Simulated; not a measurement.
# Tl2O4H6, PBE: a self-consistent calculation at fixed positions

Program: an electronic-structure code (development build), plane waves with its own PAW datasets. The cell is a known structure type with other elements put in, then strained and with its atoms displaced. It was generated, and needn't be a real material.

## Input

Lengths are in Å, energies in eV and positions fractional. Keys for the starting density, mixing and convergence are left out.

```yaml
crystal:
  lattice:
    - [-0.104933, 3.99012, 0.159467]
    - [4.042768, -0.104933, -0.029192]
    - [2.020443, 1.66112, -7.193767]
  atoms:
    - { symbol: Tl, position: [0.853709, 0.142439, 0.751304] }
    - { symbol: Tl, position: [0.130549, 0.867487, 0.24792] }
    - { symbol: O, position: [0.706814, 0.458983, 0.093403] }
    - { symbol: O, position: [0.492388, 0.683111, 0.602055] }
    - { symbol: O, position: [0.319785, 0.54169, 0.913011] }
    - { symbol: O, position: [0.549081, 0.314042, 0.415423] }
    - { symbol: H, position: [0.631523, 0.375839, 0.253272] }
    - { symbol: H, position: [0.366359, 0.643889, 0.746069] }
    - { symbol: H, position: [0.524626, 0.475502, 0.003696] }
    - { symbol: H, position: [0.504852, 0.996829, 0.489466] }
    - { symbol: H, position: [0.000692, 0.478081, 0.021001] }
    - { symbol: H, position: [0.496636, 0.483753, 0.495234] }
kpoints:
  mp_grid: { grid: [5, 5, 3], shift: [0.5, 0.5, 0.5] }
magnetization:
  spin_polarized: false
scf:
  occupations: { method: fermi_dirac }
  lower_state_search: "off"
hamiltonian:
  pseudopotentials: { kind: paw }
  xc: pbe
basis:
  ecutwfc: 420
```

## Result

- Free energy: -25251.7681 eV per cell, -2104.3140 eV per atom (its zero depends on the PAW datasets)
- Energy extrapolated to zero smearing: -25251.7681 eV per cell
- Valence electrons: 56
- k-points at the start of the run: 38
- Spin: not polarised

Electrons near each atom are the smooth valence density's integral over a sphere (radii in Å: Tl 1.40, O 0.95, H 0.66). The spheres may overlap, only waves up to 11 Å⁻¹ are summed, and the values aren't ionic charges.

| Atom | Electrons |
|---|---|
| Tl 1 | 11.14 |
| Tl 2 | 11.13 |
| O 3 | 5.96 |
| O 4 | 5.85 |
| O 5 | 5.84 |
| O 6 | 5.95 |
| H 7 | 0.92 |
| H 8 | 0.98 |
| H 9 | 1.07 |
| H 10 | 0.71 |
| H 11 | 0.73 |
| H 12 | 1.02 |

Long-wave Fourier components of the smooth valence density, as its integral over the cell times exp(-iG·r), in electrons:

| h k l | d, Å | Re | Im |
|---|---|---|---|
| 0 0 1 | 7.242 | 0.36 | 0.21 |
| 1 0 0 | 3.914 | -4.58 | 2.22 |
| 0 1 1 | 3.901 | -0.58 | -0.10 |
| 0 1 0 | 3.879 | -4.98 | -0.52 |
| 1 0 1 | 3.761 | 0.74 | -2.55 |
| 0 0 2 | 3.621 | -7.02 | -0.74 |
| 1 0 -1 | 3.194 | 10.9 | 0.53 |
| 0 1 2 | 3.115 | -8.95 | -0.16 |
| 0 1 -1 | 3.081 | -9.39 | 0.50 |
| 1 0 2 | 2.958 | -7.78 | -0.24 |
| 1 -1 0 | 2.909 | 0.62 | -0.61 |
| 1 1 1 | 2.764 | 0.42 | -0.10 |
| 1 -1 -1 | 2.763 | 21.6 | 0.33 |
| 1 -1 1 | 2.641 | -22.4 | 0.54 |

This state isn't known to be the ground state.
